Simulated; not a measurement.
# GaTa4Se8, a composed functional: a self-consistent calculation at fixed positions

Program: an electronic-structure code (development build), plane waves with its own PAW datasets. The cell is disordered. It was generated, and needn't be a real material.

## Input

Lengths are in Å, energies in eV and positions fractional. Keys for the starting density, mixing and convergence are left out.

```yaml
crystal:
  lattice:
    - [5.637612, 0.544879, 0.314229]
    - [-1.137388, 7.469918, 0.234828]
    - [-0.506555, -0.910001, 6.52313]
  atoms:
    - { symbol: Ga, position: [0.658391, 0.213591, 0.431446] }
    - { symbol: Ta, position: [0.771773, 0.30127, 0.882004] }
    - { symbol: Ta, position: [0.254398, 0.185898, 0.684016] }
    - { symbol: Ta, position: [0.170724, 0.591725, 0.596628] }
    - { symbol: Ta, position: [0.925953, 0.895329, 0.880452] }
    - { symbol: Se, position: [0.068365, 0.232503, 0.276916] }
    - { symbol: Se, position: [0.666533, 0.557993, 0.516797] }
    - { symbol: Se, position: [0.423063, 0.099511, 0.09354] }
    - { symbol: Se, position: [0.930153, 0.576731, 0.199703] }
    - { symbol: Se, position: [0.903789, 0.911354, 0.321611] }
    - { symbol: Se, position: [0.541205, 0.636522, 0.910731] }
    - { symbol: Se, position: [0.527444, 0.880091, 0.564856] }
    - { symbol: Se, position: [0.373324, 0.482117, 0.208591] }
kpoints:
  mp_grid: { grid: [3, 3, 3], shift: [0.0, 0.0, 0.5] }
magnetization:
  spin_polarized: false
scf:
  occupations: { method: fermi_dirac }
  lower_state_search: "off"
hamiltonian:
  pseudopotentials: { kind: paw }
  xc: { exchange: r2scan, correlation: pbesol }
basis:
  ecutwfc: 500
```

## Result

- Free energy: -87483.4799 eV per cell, -6729.4985 eV per atom (its zero depends on the PAW datasets)
- Energy extrapolated to zero smearing: -87483.3160 eV per cell
- Valence electrons: 193
- k-points at the start of the run: 14
- Spin: not polarised

Electrons near each atom are the smooth valence density's integral over a sphere (radii in Å: Ga 1.40, Ta 1.40, Se 1.40). The spheres may overlap, only waves up to 11 Å⁻¹ are summed, and the values aren't ionic charges.

| Atom | Electrons |
|---|---|
| Ga 1 | 12.01 |
| Ta 2 | 10.74 |
| Ta 3 | 10.77 |
| Ta 4 | 10.75 |
| Ta 5 | 10.66 |
| Se 6 | 15.18 |
| Se 7 | 15.21 |
| Se 8 | 15.05 |
| Se 9 | 15.13 |
| Se 10 | 15.05 |
| Se 11 | 15.07 |
| Se 12 | 15.05 |
| Se 13 | 15.16 |

Long-wave Fourier components of the smooth valence density, as its integral over the cell times exp(-iG·r), in electrons:

| h k l | d, Å | Re | Im |
|---|---|---|---|
| 0 1 0 | 7.514 | -11.3 | -3.58 |
| 0 0 1 | 6.571 | -11.9 | -21.9 |
| 1 0 0 | 5.660 | -10.7 | 14.7 |
| 0 1 -1 | 5.200 | 12.5 | -9.50 |
| 0 1 1 | 4.727 | -14.5 | 1.33 |
| 1 -1 0 | 4.649 | 19.8 | 1.15 |
| 1 1 0 | 4.403 | -8.29 | -1.92 |
| 1 0 -1 | 4.376 | 3.12 | 11.8 |
| 1 0 1 | 4.206 | -0.67 | -25.6 |
| 1 -1 1 | 3.844 | 4.29 | -14.9 |
| 1 1 -1 | 3.815 | -15.3 | -6.82 |
| 0 2 0 | 3.757 | 8.62 | -23.7 |
| 1 -1 -1 | 3.748 | 8.74 | -2.33 |
| 1 1 1 | 3.519 | 19.6 | 7.85 |

This state isn't known to be the ground state.
